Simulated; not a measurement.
# IrZrF6, a composed functional: a self-consistent calculation at fixed positions

Program: an electronic-structure code (development build), plane waves with its own PAW datasets. The cell is a known structure type with other elements put in, at an estimated volume. It was generated, and needn't be a real material.

## Input

Lengths are in Å, energies in eV and positions fractional. Keys for the starting density, mixing and convergence are left out.

```yaml
crystal:
  lattice:
    - [0.0, 4.006481, 4.006481]
    - [4.006481, 0.0, 4.006481]
    - [4.006481, 4.006481, 0.0]
  atoms:
    - { symbol: Ir, position: [0.0, 0.0, 0.0] }
    - { symbol: Zr, position: [0.5, 0.5, 0.5] }
    - { symbol: F, position: [0.748, 0.252, 0.252] }
    - { symbol: F, position: [0.252, 0.748, 0.252] }
    - { symbol: F, position: [0.252, 0.748, 0.748] }
    - { symbol: F, position: [0.748, 0.252, 0.748] }
    - { symbol: F, position: [0.252, 0.252, 0.748] }
    - { symbol: F, position: [0.748, 0.748, 0.252] }
kpoints:
  mp_grid: { grid: [4, 4, 4], shift: [0.0, 0.0, 0.0] }
magnetization:
  spin_polarized: false
scf:
  occupations: { method: gaussian, width: 0.0105 }
  lower_state_search: "off"
hamiltonian:
  pseudopotentials: { kind: paw }
  xc:
    exchange: { pbe: { weight: 1.0, kappa: 0.954, mu: 0.1816 } }
    correlation: pbesol
basis:
  ecutwfc: 420
```

## Result

- Free energy: -20906.0841 eV per cell, -2613.2605 eV per atom (its zero depends on the PAW datasets)
- Energy extrapolated to zero smearing: -20906.0835 eV per cell
- Valence electrons: 71
- k-points at the start of the run: 8
- Spin: not polarised

Electrons near each atom are the smooth valence density's integral over a sphere (radii in Å: Ir 1.40, Zr 1.40, F 0.96). The spheres may overlap, only waves up to 11 Å⁻¹ are summed, and the values aren't ionic charges.

| Atom | Electrons |
|---|---|
| Ir 1 | 16.27 |
| Zr 2 | 10.73 |
| F 3 | 6.78 |
| F 4 | 6.78 |
| F 5 | 6.78 |
| F 6 | 6.78 |
| F 7 | 6.78 |
| F 8 | 6.78 |

Long-wave Fourier components of the smooth valence density, as its integral over the cell times exp(-iG·r), in electrons:

| h k l | d, Å | Re | Im |
|---|---|---|---|
| 0 0 1 | 4.626 | 4.42 | 0.00 |
| 0 1 0 | 4.626 | 4.42 | 0.00 |
| 1 0 0 | 4.626 | 4.42 | 0.00 |
| 1 1 1 | 4.626 | 4.42 | 0.00 |
| 0 1 1 | 4.006 | 32.1 | 0.00 |
| 1 0 1 | 4.006 | 32.1 | 0.00 |
| 1 1 0 | 4.006 | 32.1 | 0.00 |
| 0 1 -1 | 2.833 | 4.28 | 0.00 |
| 1 0 -1 | 2.833 | 4.28 | 0.00 |
| 1 1 2 | 2.833 | 4.28 | 0.00 |
| 1 2 1 | 2.833 | 4.28 | 0.00 |
| 1 -1 0 | 2.833 | 4.28 | 0.00 |
| 2 1 1 | 2.833 | 4.28 | 0.00 |
| 0 1 2 | 2.416 | 3.47 | 0.00 |

This state isn't known to be the ground state.
